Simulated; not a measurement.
# PSc, PBE: a self-consistent calculation at fixed positions

Program: an electronic-structure code (development build), plane waves with its own PAW datasets. The cell matches entry 2310238 of the Crystallography Open Database, at 0.986 times its volume per atom.

## Input

Lengths are in Å, energies in eV and positions fractional. Keys for the starting density, mixing and convergence are left out.

```yaml
crystal:
  lattice:
    - [0.0, 2.643823, 2.643823]
    - [2.643823, 0.0, 2.643823]
    - [2.643823, 2.643823, 0.0]
  atoms:
    - { symbol: P, position: [0.5, 0.5, 0.5] }
    - { symbol: Sc, position: [0.0, 0.0, 0.0] }
kpoints:
  mp_grid: { grid: [6, 6, 6], shift: [0.0, 0.0, 0.0] }
magnetization:
  spin_polarized: false
scf:
  occupations: { method: fermi_dirac }
  lower_state_search: "off"
hamiltonian:
  pseudopotentials: { kind: paw }
  xc: pbe
basis:
  ecutwfc: 420
```

## Result

- Free energy: -2894.5291 eV per cell, -1447.2646 eV per atom (its zero depends on the PAW datasets)
- Energy extrapolated to zero smearing: -2894.5229 eV per cell
- Valence electrons: 16
- k-points at the start of the run: 16
- Spin: not polarised

Electrons near each atom are the smooth valence density's integral over a sphere (radii in Å: P 1.39, Sc 1.40). The spheres may overlap, only waves up to 11 Å⁻¹ are summed, and the values aren't ionic charges.

| Atom | Electrons |
|---|---|
| P 1 | 4.69 |
| Sc 2 | 9.63 |

Long-wave Fourier components of the smooth valence density, as its integral over the cell times exp(-iG·r), in electrons:

| h k l | d, Å | Re | Im |
|---|---|---|---|
| 0 0 1 | 3.053 | 4.48 | 0.00 |
| 0 1 0 | 3.053 | 4.48 | 0.00 |
| 1 0 0 | 3.053 | 4.48 | 0.00 |
| 1 1 1 | 3.053 | 4.48 | 0.00 |
| 0 1 1 | 2.644 | 6.92 | 0.00 |
| 1 0 1 | 2.644 | 6.92 | 0.00 |
| 1 1 0 | 2.644 | 6.92 | 0.00 |
| 0 1 -1 | 1.869 | 3.81 | 0.00 |
| 1 0 -1 | 1.869 | 3.81 | 0.00 |
| 1 1 2 | 1.869 | 3.81 | 0.00 |
| 1 -1 0 | 1.869 | 3.81 | 0.00 |
| 1 2 1 | 1.869 | 3.81 | 0.00 |
| 2 1 1 | 1.869 | 3.81 | 0.00 |
| 0 1 2 | 1.594 | 2.94 | 0.00 |

This state isn't known to be the ground state.
